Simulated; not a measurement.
# Sc2, PBEsol: a self-consistent calculation at fixed positions

Program: an electronic-structure code (development build), plane waves with its own PAW datasets. The cell is a known structure type with other elements put in, at an estimated volume. It was generated, and needn't be a real material.

## Input

Lengths are in Å, energies in eV and positions fractional. Keys for the starting density, mixing and convergence are left out.

```yaml
crystal:
  lattice:
    - [-2.917111, 0.0, 0.0]
    - [1.458555, 0.0, 4.692386]
    - [1.458555, 2.663513, 0.0]
  atoms:
    - { symbol: Sc, position: [0.0, 0.0, 0.0] }
    - { symbol: Sc, position: [0.25, 0.5, 0.5] }
kpoints:
  mp_grid: { grid: [7, 4, 7], shift: [0.0, 0.0, 0.5] }
magnetization:
  spin_polarized: false
scf:
  occupations: { method: fermi_dirac }
  lower_state_search: "off"
hamiltonian:
  pseudopotentials: { kind: paw }
  xc: pbesol
basis:
  ecutwfc: 420
```

## Result

- Free energy: -4221.9845 eV per cell, -2110.9923 eV per atom (its zero depends on the PAW datasets)
- Energy extrapolated to zero smearing: -4221.9378 eV per cell
- Valence electrons: 22
- k-points at the start of the run: 60
- Spin: not polarised

Electrons near each atom are the smooth valence density's integral over a sphere (radii in Å: Sc 1.40). The spheres may overlap, only waves up to 11 Å⁻¹ are summed, and the values aren't ionic charges.

| Atom | Electrons |
|---|---|
| Sc 1 | 9.91 |
| Sc 2 | 9.91 |

Long-wave Fourier components of the smooth valence density, as its integral over the cell times exp(-iG·r), in electrons:

| h k l | d, Å | Re | Im |
|---|---|---|---|
| 1 0 0 | 2.469 | 5.24 | -5.24 |
| 1 0 -1 | 2.469 | 5.24 | 5.24 |
| 1 -1 0 | 2.469 | 5.24 | 5.24 |
| 1 -1 -1 | 2.469 | 5.24 | -5.24 |
| 0 2 0 | 2.346 | 9.93 | 0.00 |
| 0 1 -1 | 2.316 | 9.79 | 0.00 |
| 0 1 1 | 2.316 | 9.79 | 0.00 |
| 1 1 0 | 1.980 | 4.11 | 4.11 |
| 1 1 -1 | 1.980 | 4.11 | -4.11 |
| 1 -2 0 | 1.980 | 4.11 | -4.11 |
| 1 -2 -1 | 1.980 | 4.11 | 4.11 |
| 1 2 -1 | 1.513 | 2.48 | 2.48 |
| 1 -3 0 | 1.513 | 2.48 | 2.48 |
| 1 -3 -1 | 1.513 | 2.48 | -2.48 |

This state isn't known to be the ground state.
